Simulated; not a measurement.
# O8Zn4Sr4, revPBE: a self-consistent calculation at fixed positions

Program: an electronic-structure code (development build), plane waves with its own PAW datasets. The cell is a slab in vacuum. It was generated, and needn't be a real material.

## Input

Lengths are in Å, energies in eV and positions fractional. Keys for the starting density, mixing and convergence are left out.

```yaml
crystal:
  lattice:
    - [11.376509, 0.0, 0.0]
    - [-0.019359, -5.850906, 0.0]
    - [0.0, 0.0, 18.91803725]
  atoms:
    - { symbol: O, position: [0.465879, 0.247655, 0.44930665] }
    - { symbol: O, position: [0.961467, 0.256746, 0.54416281] }
    - { symbol: O, position: [0.540267, 0.760696, 0.54726386] }
    - { symbol: O, position: [0.041732, 0.744328, 0.45811265] }
    - { symbol: Zn, position: [0.638226, 0.799566, 0.45975078] }
    - { symbol: Zn, position: [0.127426, 0.707294, 0.54759964] }
    - { symbol: Zn, position: [0.378362, 0.22337, 0.55069335] }
    - { symbol: Zn, position: [0.871453, 0.294623, 0.45200509] }
    - { symbol: O, position: [0.74814, 0.037518, 0.46190155] }
    - { symbol: O, position: [0.248651, 0.4504, 0.5451408] }
    - { symbol: O, position: [0.255854, 0.952388, 0.54724185] }
    - { symbol: O, position: [0.742139, 0.539009, 0.45307844] }
    - { symbol: Sr, position: [0.136643, 0.180441, 0.45832455] }
    - { symbol: Sr, position: [0.630526, 0.316591, 0.5476901] }
    - { symbol: Sr, position: [0.870534, 0.799157, 0.54566403] }
    - { symbol: Sr, position: [0.364768, 0.69142, 0.45971574] }
kpoints:
  mp_grid: { grid: [2, 3, 1], shift: [0.5, 0.5, 0.0] }
magnetization:
  spin_polarized: false
scf:
  occupations: { method: cold, width: 0.0174 }
  lower_state_search: "off"
hamiltonian:
  pseudopotentials: { kind: paw }
  xc: revpbe
efield:
  axis: 3
  dipole_correction: true
basis:
  ecutwfc: 420
```

## Result

- Free energy: -32038.4228 eV per cell, -2002.4014 eV per atom (its zero depends on the PAW datasets)
- Energy extrapolated to zero smearing: -32038.4228 eV per cell
- Valence electrons: 136
- k-points at the start of the run: 3
- Spin: not polarised

Electrons near each atom are the smooth valence density's integral over a sphere (radii in Å: O 0.95, Zn 1.40, Sr 1.40). The spheres may overlap, only waves up to 11 Å⁻¹ are summed, and the values aren't ionic charges.

| Atom | Electrons |
|---|---|
| O 1 | 5.43 |
| O 2 | 5.48 |
| O 3 | 5.49 |
| O 4 | 5.50 |
| Zn 5 | 11.74 |
| Zn 6 | 11.41 |
| Zn 7 | 11.23 |
| Zn 8 | 11.27 |
| O 9 | 5.63 |
| O 10 | 5.60 |
| O 11 | 5.57 |
| O 12 | 5.60 |
| Sr 13 | 8.04 |
| Sr 14 | 8.02 |
| Sr 15 | 8.02 |
| Sr 16 | 8.05 |

Long-wave Fourier components of the smooth valence density, as the integral over the cell of the density times exp(-iG·r), in electrons:

| h k l | d, Å | Re | Im |
|---|---|---|---|
| 0 0 1 | 18.918 | -129 | 1.60 |
| 1 0 0 | 11.376 | -0.45 | 0.51 |
| 1 0 1 | 9.749 | 8.09 | -1.12 |
| 1 0 -1 | 9.749 | -7.43 | -0.06 |
| 0 0 2 | 9.459 | 109 | -2.72 |
| 1 0 2 | 7.273 | -14.7 | 1.74 |
| 1 0 -2 | 7.273 | 14.7 | -0.11 |
| 0 0 3 | 6.306 | -80.1 | 3.05 |
| 0 1 0 | 5.851 | -0.95 | 0.14 |
| 2 0 0 | 5.688 | -7.48 | -0.84 |
| 0 1 1 | 5.590 | 0.22 | -0.53 |
| 0 1 -1 | 5.590 | 1.39 | -0.27 |
| 1 0 3 | 5.515 | 19.5 | -2.22 |
| 1 0 -3 | 5.515 | -20.4 | -0.04 |

This state isn't known to be the ground state.
